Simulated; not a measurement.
# MnF3, r2SCAN +U: a self-consistent calculation at fixed positions

Program: an electronic-structure code (development build), plane waves with its own PAW datasets. The cell is a known structure type with other elements put in, at an estimated volume. It was generated, and needn't be a real material.

## Input

Lengths are in Å, energies in eV and positions fractional. Keys for the starting density, mixing and convergence are left out.

```yaml
crystal:
  lattice:
    - [3.91179583, 0.0, 0.0]
    - [0.0, 3.91179583, 0.0]
    - [0.0, 0.0, 3.91179583]
  atoms:
    - { symbol: Mn, position: [0.0, 0.0, 0.0], spin: 4.0 }
    - { symbol: F, position: [0.5, 0.0, 0.0] }
    - { symbol: F, position: [0.0, 0.5, 0.0] }
    - { symbol: F, position: [0.0, 0.0, 0.5] }
kpoints:
  mp_grid: { grid: [5, 5, 5], shift: [0.5, 0.5, 0.5] }
magnetization:
  spin_polarized: true
scf:
  occupations: { method: fermi_dirac }
hamiltonian:
  pseudopotentials: { kind: paw }
  xc: r2scan
  hubbard:
    projectors: all-electron-ortho-atomic
    sites: [{ species: Mn, l: d, u_eff: 4.28 }]
basis:
  ecutwfc: 500
```

## Result

- Free energy: -6334.1362 eV per cell, -1583.5340 eV per atom (its zero depends on the PAW datasets)
- Energy extrapolated to zero smearing: -6334.1304 eV per cell
- Valence electrons: 36
- k-points at the start of the run: 10
- Spin: collinear
- Total spin moment of the cell: about 4.0 μB

Electrons near each atom are the smooth valence density's integral over a sphere (radii in Å: Mn 1.40, F 0.96). The spheres may overlap, only waves up to 11 Å⁻¹ are summed, and the values aren't ionic charges. The spin moments are the program's own, from other spheres that don't overlap.

| Atom | Electrons | Spin moment, μB |
|---|---|---|
| Mn 1 | 14.69 | 3.64 |
| F 2 | 6.75 | -0.06 |
| F 3 | 6.75 | -0.06 |
| F 4 | 6.75 | -0.06 |

Eigenvalues of the Hubbard occupation matrices (spin up; spin down):

- Mn 1 3d: 0.74 0.74 0.99 0.99 0.99; 0.04 0.04 0.04 0.11 0.11

Long-wave Fourier components of the smooth valence density, as the integral over the cell of the density times exp(-iG·r), in electrons:

| h k l | d, Å | Re | Im |
|---|---|---|---|
| 0 0 1 | 3.912 | 17.5 | 0.00 |
| 0 1 0 | 3.912 | 17.5 | 0.00 |
| 1 0 0 | 3.912 | 17.5 | 0.00 |
| 0 1 1 | 2.766 | 4.37 | 0.00 |
| 0 1 -1 | 2.766 | 4.37 | 0.00 |
| 1 0 1 | 2.766 | 4.37 | 0.00 |
| 1 0 -1 | 2.766 | 4.37 | 0.00 |
| 1 1 0 | 2.766 | 4.37 | 0.00 |
| 1 -1 0 | 2.766 | 4.37 | 0.00 |
| 1 1 1 | 2.259 | -5.14 | 0.00 |
| 1 1 -1 | 2.259 | -5.14 | 0.00 |
| 1 -1 1 | 2.259 | -5.14 | 0.00 |
| 1 -1 -1 | 2.259 | -5.14 | 0.00 |
| 0 0 2 | 1.956 | 19.1 | 0.00 |

This state isn't known to be the ground state.
